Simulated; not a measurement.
# S4ILaBi2, r2SCAN: a self-consistent calculation at fixed positions

Program: an electronic-structure code (development build), plane waves with its own PAW datasets. The cell is a known structure type with other elements put in, then strained and with its atoms displaced. It was generated, and needn't be a real material.

## Input

Lengths are in Å, energies in eV and positions fractional. Keys for the starting density, mixing and convergence are left out.

```yaml
crystal:
  lattice:
    - [4.159097, -0.057647, 0.022001]
    - [-0.057647, 4.310639, 0.010783]
    - [0.05332, 0.026134, 10.41353]
  atoms:
    - { symbol: S, position: [0.492733, 0.013576, 0.84656] }
    - { symbol: S, position: [0.974829, 0.536043, 0.848777] }
    - { symbol: S, position: [0.458845, 0.955262, 0.124523] }
    - { symbol: S, position: [0.975549, 0.48744, 0.140373] }
    - { symbol: I, position: [0.001412, 0.001912, 0.515804] }
    - { symbol: La, position: [0.98183, 0.995265, 0.996833] }
    - { symbol: Bi, position: [0.531842, 0.498173, 0.731084] }
    - { symbol: Bi, position: [0.542492, 0.513536, 0.254253] }
kpoints:
  mp_grid: { grid: [4, 4, 2], shift: [0.5, 0.5, 0.5] }
magnetization:
  spin_polarized: false
scf:
  occupations: { method: fermi_dirac, width: 0.0143 }
  lower_state_search: "off"
hamiltonian:
  pseudopotentials: { kind: paw }
  xc: r2scan
basis:
  ecutwfc: 500
```

## Result

- Free energy: -42237.4418 eV per cell, -5279.6802 eV per atom (its zero depends on the PAW datasets)
- Energy extrapolated to zero smearing: -42237.4418 eV per cell
- Valence electrons: 82
- k-points at the start of the run: 16
- Spin: not polarised

Electrons near each atom are the smooth valence density's integral over a sphere (radii in Å: S 1.32, I 1.40, La 1.40, Bi 1.40). The spheres may overlap, only waves up to 11 Å⁻¹ are summed, and the values aren't ionic charges.

| Atom | Electrons |
|---|---|
| S 1 | 5.81 |
| S 2 | 5.90 |
| S 3 | 5.89 |
| S 4 | 5.97 |
| I 5 | 15.07 |
| La 6 | 8.85 |
| Bi 7 | 13.04 |
| Bi 8 | 13.09 |

Long-wave Fourier components of the smooth valence density, as its integral over the cell times exp(-iG·r), in electrons:

| h k l | d, Å | Re | Im |
|---|---|---|---|
| 0 0 1 | 10.413 | 5.81 | 2.64 |
| 0 0 2 | 5.207 | -5.46 | -5.02 |
| 0 1 0 | 4.309 | -1.38 | 2.20 |
| 1 0 0 | 4.158 | -0.85 | 5.38 |
| 0 1 1 | 3.989 | -3.51 | 3.08 |
| 0 1 -1 | 3.974 | -5.60 | -0.64 |
| 1 0 1 | 3.875 | -4.98 | 1.36 |
| 1 0 -1 | 3.847 | -5.10 | -0.37 |
| 0 0 3 | 3.471 | -13.7 | 1.99 |
| 0 1 2 | 3.328 | 33.5 | -0.98 |
| 0 1 -2 | 3.311 | 32.9 | -0.38 |
| 1 0 2 | 3.266 | 30.7 | -3.98 |
| 1 0 -2 | 3.232 | 31.2 | -3.11 |
| 1 -1 0 | 3.034 | 19.1 | -4.29 |

This state isn't known to be the ground state.
